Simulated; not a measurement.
# ThPd2Ge2, r2SCANh: a self-consistent calculation at fixed positions

Program: an electronic-structure code (development build), plane waves with its own PAW datasets. The cell matches entry 1539345 of the Crystallography Open Database, at 0.998 times its volume per atom.

## Input

Lengths are in Å, energies in eV and positions fractional. Keys for the starting density, mixing and convergence are left out.

```yaml
crystal:
  lattice:
    - [0.0, 4.29185, 0.0]
    - [4.29185, 0.0, 0.0]
    - [2.145925, 2.145925, -5.048294]
  atoms:
    - { symbol: Th, position: [0.0, 0.0, 0.0] }
    - { symbol: Pd, position: [0.75, 0.25, 0.5] }
    - { symbol: Pd, position: [0.25, 0.75, 0.5] }
    - { symbol: Ge, position: [0.375, 0.375, 0.25] }
    - { symbol: Ge, position: [0.625, 0.625, 0.75] }
kpoints:
  mp_grid: { grid: [3, 3, 2], shift: [0, 0, 0] }
magnetization:
  spin_polarized: false
scf:
  occupations: { method: gaussian, width: 0.0628 }
hamiltonian:
  pseudopotentials: { kind: paw }
  xc: r2scanh
basis:
  ecutwfc: 500
```

## Result

The hybrid ran on the mesh above. Its free energy and density were then corrected to a 5×5×4 mesh, by adding the change that an r2SCAN run showed between the two meshes.

- Free energy: -35823.1673 eV per cell, -7164.6335 eV per atom (its zero depends on the PAW datasets)
- Valence electrons: 76
- k-points at the start of the run: 8
- Spin: not polarised

Electrons near each atom are the smooth valence density's integral over a sphere (radii in Å: Th 1.40, Pd 1.40, Ge 1.40). The spheres may overlap, only waves up to 11 Å⁻¹ are summed, and the values aren't ionic charges.

| Atom | Electrons |
|---|---|
| Th 1 | 8.42 |
| Pd 2 | 17.61 |
| Pd 3 | 17.61 |
| Ge 4 | 13.34 |
| Ge 5 | 13.34 |

Long-wave Fourier components of the smooth valence density, as its integral over the cell times exp(-iG·r), in electrons:

| h k l | d, Å | Re | Im |
|---|---|---|---|
| 0 0 1 | 5.048 | -22.9 | 0.00 |
| 0 1 0 | 3.950 | -9.80 | 0.00 |
| 0 1 1 | 3.950 | -9.81 | 0.00 |
| 1 0 0 | 3.950 | -9.80 | 0.00 |
| 1 0 1 | 3.950 | -9.81 | 0.00 |
| 1 1 1 | 3.035 | -0.38 | 0.00 |
| 1 -1 0 | 3.035 | -0.40 | 0.00 |
| 0 1 2 | 2.648 | 15.4 | 0.00 |
| 0 1 -1 | 2.648 | 15.4 | 0.00 |
| 1 0 2 | 2.648 | 15.4 | 0.00 |
| 1 0 -1 | 2.648 | 15.4 | 0.00 |
| 1 1 0 | 2.601 | 23.2 | 0.00 |
| 1 1 2 | 2.601 | 23.2 | 0.00 |
| 1 -1 1 | 2.601 | 23.2 | 0.00 |

This state isn't known to be the ground state.
